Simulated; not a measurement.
# Ce2, PBE: a self-consistent calculation at fixed positions

Program: an electronic-structure code (development build), plane waves with its own PAW datasets. The cell is strained, with displaced atoms. It was generated, and needn't be a real material.

## Input

Lengths are in Å, energies in eV and positions fractional. Keys for the starting density, mixing and convergence are left out.

```yaml
crystal:
  lattice:
    - [1.56617234, 3.02603205, -0.01796231]
    - [1.53040352, -3.00760876, -0.02793374]
    - [0.07781858, -0.0087082, -5.17630401]
  atoms:
    - { symbol: Ce, position: [0.10754333, 0.89488895, 0.7465047] }
    - { symbol: Ce, position: [0.89196673, 0.10149415, 0.25351856] }
kpoints:
  mp_grid: { grid: [6, 7, 4], shift: [0.5, 0.5, 0.5] }
magnetization:
  spin_polarized: false
scf:
  occupations: { method: fermi_dirac, width: 0.065 }
  lower_state_search: "off"
hamiltonian:
  pseudopotentials: { kind: paw }
  xc: pbe
basis:
  ecutwfc: 420
```

## Result

- Free energy: -13151.0701 eV per cell, -6575.5350 eV per atom (its zero depends on the PAW datasets)
- Energy extrapolated to zero smearing: -13151.0318 eV per cell
- Valence electrons: 24
- k-points at the start of the run: 84
- Spin: not polarised

Electrons near each atom are the smooth valence density's integral over a sphere (radii in Å: Ce 1.40). The spheres may overlap, only waves up to 11 Å⁻¹ are summed, and the values aren't ionic charges.

| Atom | Electrons |
|---|---|
| Ce 1 | 9.77 |
| Ce 2 | 9.77 |

Long-wave Fourier components of the smooth valence density, as its integral over the cell times exp(-iG·r), in electrons:

| h k l | d, Å | Re | Im |
|---|---|---|---|
| 0 0 1 | 5.175 | -0.39 | 0.00 |
| 1 -1 0 | 3.017 | 2.31 | -0.02 |
| 1 0 0 | 2.768 | 6.16 | 0.01 |
| 0 1 0 | 2.741 | 6.16 | 0.07 |
| 1 -1 -1 | 2.610 | -6.65 | 0.06 |
| 1 -1 1 | 2.602 | 6.52 | -0.06 |
| 0 0 2 | 2.587 | -6.64 | 0.00 |
| 1 0 1 | 2.466 | 3.60 | 0.01 |
| 0 1 1 | 2.451 | -3.64 | -0.04 |
| 1 0 -1 | 2.415 | -3.64 | -0.01 |
| 0 1 -1 | 2.394 | 3.21 | 0.04 |
| 1 -1 -2 | 1.967 | -0.49 | 0.00 |
| 1 -1 2 | 1.960 | -0.69 | 0.01 |
| 1 0 2 | 1.914 | -1.86 | 0.00 |

This state isn't known to be the ground state.
